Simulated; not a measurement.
# Ni10Tb2, r2SCAN: a self-consistent calculation at fixed positions

Program: an electronic-structure code (development build), plane waves with its own PAW datasets. The cell matches entry 1523789 of the Crystallography Open Database, at 0.992 times its volume per atom.

## Input

Lengths are in Å, energies in eV and positions fractional. Keys for the starting density, mixing and convergence are left out.

```yaml
crystal:
  lattice:
    - [2.44053632, 4.22713458, 0.0]
    - [-2.44053632, 4.22713458, 3.95552393]
    - [4.88107265, 0.0, 3.95552393]
  atoms:
    - { symbol: Ni, position: [0.0, 0.0, 0.5], spin: 2.0 }
    - { symbol: Ni, position: [0.5, 0.5, 0.0], spin: -2.0 }
    - { symbol: Ni, position: [0.25, 0.25, 0.25], spin: 2.0 }
    - { symbol: Ni, position: [0.75, 0.75, 0.75], spin: -2.0 }
    - { symbol: Ni, position: [0.0, 0.5, 0.0], spin: 2.0 }
    - { symbol: Ni, position: [0.5, 0.0, 0.5], spin: -2.0 }
    - { symbol: Ni, position: [0.0, 0.6667, 0.3333], spin: 2.0 }
    - { symbol: Ni, position: [0.5, 0.1667, 0.8333], spin: -2.0 }
    - { symbol: Ni, position: [0.49995, 0.83335, 0.16665], spin: 2.0 }
    - { symbol: Ni, position: [0.99995, 0.33335, 0.66665], spin: -2.0 }
    - { symbol: Tb, position: [0.0, 0.0, 0.0], spin: 6.0 }
    - { symbol: Tb, position: [0.5, 0.5, 0.5], spin: -6.0 }
kpoints:
  mp_grid: { grid: [4, 3, 3], shift: [0.5, 0.0, 0.0] }
magnetization:
  spin_polarized: true
scf:
  occupations: { method: gaussian, width: 0.0388 }
hamiltonian:
  pseudopotentials: { kind: paw }
  xc: r2scan
basis:
  ecutwfc: 500
```

## Result

- Free energy: -78370.0894 eV per cell, -6530.8408 eV per atom (its zero depends on the PAW datasets)
- Energy extrapolated to zero smearing: -78370.0852 eV per cell
- Valence electrons: 218
- k-points at the start of the run: 18
- Spin: collinear

Electrons near each atom are the smooth valence density's integral over a sphere (radii in Å: Ni 1.38, Tb 1.40). The spheres may overlap, only waves up to 11 Å⁻¹ are summed, and the values aren't ionic charges. The spin moments are the program's own, from other spheres that don't overlap.

| Atom | Electrons | Spin moment, μB |
|---|---|---|
| Ni 1 | 17.95 | 0.52 |
| Ni 2 | 17.95 | 0.51 |
| Ni 3 | 17.96 | 0.49 |
| Ni 4 | 17.96 | 0.49 |
| Ni 5 | 17.95 | 0.52 |
| Ni 6 | 17.95 | 0.51 |
| Ni 7 | 17.95 | 0.40 |
| Ni 8 | 17.95 | 0.42 |
| Ni 9 | 17.95 | 0.42 |
| Ni 10 | 17.95 | 0.40 |
| Tb 11 | 16.77 | 5.94 |
| Tb 12 | 16.78 | -6.08 |

Long-wave Fourier components of the smooth valence density, as its integral over the cell times exp(-iG·r), in electrons:

| h k l | d, Å | Re | Im |
|---|---|---|---|
| 1 1 0 | 4.227 | -33.6 | 0.00 |
| 0 1 -1 | 4.227 | -33.6 | 0.01 |
| 1 0 1 | 4.227 | -33.6 | -0.01 |
| 0 1 1 | 3.955 | -2.68 | 0.00 |
| 1 2 1 | 2.888 | 22.3 | 0.00 |
| 1 0 -1 | 2.888 | 22.3 | 0.00 |
| 0 0 2 | 2.888 | 22.3 | -0.01 |
| 1 1 2 | 2.888 | 22.3 | -0.01 |
| 0 2 0 | 2.888 | 22.3 | 0.01 |
| 1 -1 0 | 2.888 | 22.3 | -0.01 |
| 1 2 -1 | 2.441 | 43.2 | -0.02 |
| 2 1 1 | 2.441 | 43.2 | 0.02 |
| 1 -1 2 | 2.441 | 43.2 | 0.03 |
| 2 2 0 | 2.114 | 59.9 | 0.00 |

This state isn't known to be the ground state. An open f shell has many self-consistent states, and a run often ends in a higher one.
